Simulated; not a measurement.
# GaAs2S6K2, a composed functional: a self-consistent calculation at fixed positions

Program: an electronic-structure code (development build), plane waves with its own PAW datasets. The cell is a known structure type with other elements put in, then strained and with its atoms displaced. It was generated, and needn't be a real material.

## Input

Lengths are in Å, energies in eV and positions fractional. Keys for the starting density, mixing and convergence are left out.

```yaml
crystal:
  lattice:
    - [3.145724, 5.619808, 0.06076]
    - [-3.122624, 5.606472, 0.048707]
    - [0.012927, 0.067783, 7.050168]
  atoms:
    - { symbol: Ga, position: [0.004386, 0.004287, 0.001098] }
    - { symbol: As, position: [0.316577, 0.34835, 0.062886] }
    - { symbol: As, position: [0.667264, 0.662105, 0.931101] }
    - { symbol: S, position: [0.123983, 0.205882, 0.229306] }
    - { symbol: S, position: [0.657514, 0.122906, 0.234382] }
    - { symbol: S, position: [0.224732, 0.656473, 0.228128] }
    - { symbol: S, position: [0.889891, 0.776729, 0.780159] }
    - { symbol: S, position: [0.338961, 0.885355, 0.771318] }
    - { symbol: S, position: [0.781709, 0.336909, 0.764283] }
    - { symbol: K, position: [0.331949, 0.339811, 0.615378] }
    - { symbol: K, position: [0.669118, 0.660675, 0.403915] }
kpoints:
  mp_grid: { grid: [4, 4, 3], shift: [0.0, 0.0, 0.0] }
magnetization:
  spin_polarized: false
scf:
  occupations: { method: gaussian, width: 0.018 }
  lower_state_search: "off"
hamiltonian:
  pseudopotentials: { kind: paw }
  xc:
    exchange: { pbe: { weight: 1.0, kappa: 0.64, mu: 0.1197 } }
    correlation: pbe
basis:
  ecutwfc: 420
```

## Result

- Free energy: -21655.1254 eV per cell, -1968.6478 eV per atom (its zero depends on the PAW datasets)
- Energy extrapolated to zero smearing: -21655.1253 eV per cell
- Valence electrons: 97
- k-points at the start of the run: 26
- Spin: not polarised

Electrons near each atom are the smooth valence density's integral over a sphere (radii in Å: Ga 1.40, As 1.40, S 1.32, K 1.40). The spheres may overlap, only waves up to 11 Å⁻¹ are summed, and the values aren't ionic charges.

| Atom | Electrons |
|---|---|
| Ga 1 | 12.05 |
| As 2 | 14.43 |
| As 3 | 14.47 |
| S 4 | 5.35 |
| S 5 | 5.27 |
| S 6 | 5.42 |
| S 7 | 5.37 |
| S 8 | 5.40 |
| S 9 | 5.38 |
| K 10 | 7.87 |
| K 11 | 7.86 |

Long-wave Fourier components of the smooth valence density, as its integral over the cell times exp(-iG·r), in electrons:

| h k l | d, Å | Re | Im |
|---|---|---|---|
| 0 0 1 | 7.049 | 28.7 | 1.12 |
| 1 1 0 | 5.612 | -4.51 | -0.90 |
| 1 0 0 | 5.482 | -3.93 | -1.26 |
| 0 1 0 | 5.463 | -6.80 | 0.00 |
| 1 1 1 | 4.433 | 12.6 | -0.59 |
| 1 0 1 | 4.354 | -1.74 | -2.17 |
| 1 1 -1 | 4.350 | -2.86 | 0.52 |
| 0 1 1 | 4.331 | -3.29 | -0.52 |
| 0 1 -1 | 4.305 | 12.0 | 0.58 |
| 1 0 -1 | 4.301 | 14.2 | -1.02 |
| 0 0 2 | 3.525 | 8.10 | 0.38 |
| 2 1 0 | 3.219 | 34.4 | 0.71 |
| 1 2 0 | 3.207 | 33.9 | -1.82 |
| 1 -1 0 | 3.134 | 33.8 | 1.21 |

This state isn't known to be the ground state.
